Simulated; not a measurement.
# CdCrF6, a composed functional: a self-consistent calculation at fixed positions

Program: an electronic-structure code (development build), plane waves with its own PAW datasets. The cell matches entry 1525283 of the Crystallography Open Database, at 1.028 times its volume per atom.

## Input

Lengths are in Å, energies in eV and positions fractional. Keys for the starting density, mixing and convergence are left out.

```yaml
crystal:
  lattice:
    - [2.593807, 4.492605, 0.0]
    - [-2.593807, 4.492605, 0.0]
    - [0.0, -2.99507, 4.735131]
  atoms:
    - { symbol: Cd, position: [0.5, 0.5, 0.5] }
    - { symbol: Cr, position: [0.0, 0.0, 0.0] }
    - { symbol: F, position: [0.22, 0.63, 0.775] }
    - { symbol: F, position: [0.925, 0.22, 0.775] }
    - { symbol: F, position: [0.63, 0.925, 0.775] }
    - { symbol: F, position: [0.78, 0.37, 0.225] }
    - { symbol: F, position: [0.075, 0.78, 0.225] }
    - { symbol: F, position: [0.37, 0.075, 0.225] }
kpoints:
  mp_grid: { grid: [4, 4, 4], shift: [0.0, 0.0, 0.0] }
magnetization:
  spin_polarized: false
scf:
  occupations: { method: gaussian, width: 0.2922 }
  lower_state_search: "off"
hamiltonian:
  pseudopotentials: { kind: paw }
  xc:
    exchange: { pbe: { weight: 1.0, kappa: 0.528, mu: 0.2382 } }
    correlation: pbe
basis:
  ecutwfc: 420
```

## Result

- Free energy: -16488.2544 eV per cell, -2061.0318 eV per atom (its zero depends on the PAW datasets)
- Energy extrapolated to zero smearing: -16488.0374 eV per cell
- Valence electrons: 76
- k-points at the start of the run: 14
- Spin: not polarised

Electrons near each atom are the smooth valence density's integral over a sphere (radii in Å: Cd 1.40, Cr 1.40, F 0.96). The spheres may overlap, only waves up to 11 Å⁻¹ are summed, and the values aren't ionic charges.

| Atom | Electrons |
|---|---|
| Cd 1 | 18.53 |
| Cr 2 | 14.71 |
| F 3 | 6.68 |
| F 4 | 6.68 |
| F 5 | 6.68 |
| F 6 | 6.68 |
| F 7 | 6.68 |
| F 8 | 6.68 |

Long-wave Fourier components of the smooth valence density, as its integral over the cell times exp(-iG·r), in electrons:

| h k l | d, Å | Re | Im |
|---|---|---|---|
| 0 0 1 | 4.735 | 0.79 | 0.00 |
| 0 1 0 | 4.284 | -0.16 | 0.00 |
| 1 0 0 | 4.284 | -0.16 | 0.00 |
| 1 1 -1 | 4.284 | -0.16 | 0.00 |
| 0 1 -1 | 3.797 | 28.6 | 0.00 |
| 1 0 -1 | 3.797 | 28.6 | 0.00 |
| 1 1 0 | 3.797 | 28.6 | 0.00 |
| 0 1 1 | 2.786 | 20.0 | 0.00 |
| 1 0 1 | 2.786 | 20.0 | 0.00 |
| 1 1 -2 | 2.786 | 20.0 | 0.00 |
| 1 -1 0 | 2.594 | 6.42 | 0.00 |
| 1 2 -1 | 2.594 | 6.42 | 0.00 |
| 2 1 -1 | 2.594 | 6.42 | 0.00 |
| 0 1 -2 | 2.401 | -6.56 | 0.00 |

This state isn't known to be the ground state.
